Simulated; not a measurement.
# Au2SiYb, PBE: a self-consistent calculation at fixed positions

Program: an electronic-structure code (development build), plane waves with its own PAW datasets. The cell is a known structure type with other elements put in, then strained and with its atoms displaced. It was generated, and needn't be a real material.

## Input

Lengths are in Å, energies in eV and positions fractional. Keys for the starting density, mixing and convergence are left out.

```yaml
crystal:
  lattice:
    - [0.00677, 3.397599, 3.414033]
    - [3.372435, 0.006001, 3.414803]
    - [3.371662, 3.397595, 0.006773]
  atoms:
    - { symbol: Au, position: [0.256978, 0.28032, 0.23798] }
    - { symbol: Au, position: [0.773434, 0.733778, 0.728972] }
    - { symbol: Si, position: [0.973404, 0.01509, 0.008473] }
    - { symbol: Yb, position: [0.4846, 0.450186, 0.542228] }
kpoints:
  mp_grid: { grid: [5, 5, 5], shift: [0.0, 0.5, 0.0] }
magnetization:
  spin_polarized: false
scf:
  occupations: { method: fermi_dirac }
  lower_state_search: "off"
hamiltonian:
  pseudopotentials: { kind: paw }
  xc: pbe
basis:
  ecutwfc: 420
```

## Result

- Free energy: -40730.8237 eV per cell, -10182.7059 eV per atom (its zero depends on the PAW datasets)
- Energy extrapolated to zero smearing: -40730.7578 eV per cell
- Valence electrons: 66
- k-points at the start of the run: 63
- Spin: not polarised

Electrons near each atom are the smooth valence density's integral over a sphere (radii in Å: Au 1.40, Si 1.40, Yb 1.40). The spheres may overlap, only waves up to 11 Å⁻¹ are summed, and the values aren't ionic charges.

| Atom | Electrons |
|---|---|
| Au 1 | 17.92 |
| Au 2 | 17.91 |
| Si 3 | 3.00 |
| Yb 4 | 22.21 |

Long-wave Fourier components of the smooth valence density, as its integral over the cell times exp(-iG·r), in electrons:

| h k l | d, Å | Re | Im |
|---|---|---|---|
| 1 1 1 | 3.924 | -13.3 | -2.81 |
| 0 1 0 | 3.914 | -20.1 | -5.79 |
| 0 0 1 | 3.913 | -17.1 | 4.76 |
| 1 0 0 | 3.913 | -15.4 | -1.66 |
| 1 1 0 | 3.411 | -8.01 | 10.8 |
| 1 0 1 | 3.395 | -7.15 | -3.02 |
| 0 1 1 | 3.369 | -6.45 | -0.88 |
| 2 1 1 | 2.408 | 32.3 | 0.98 |
| 0 1 -1 | 2.404 | 30.3 | 4.95 |
| 1 2 1 | 2.400 | 30.7 | 4.74 |
| 1 0 -1 | 2.394 | 31.4 | 1.38 |
| 1 1 2 | 2.393 | 32.4 | -0.46 |
| 1 -1 0 | 2.389 | 32.0 | -3.85 |
| 2 2 1 | 2.056 | -13.5 | -5.90 |

This state isn't known to be the ground state.
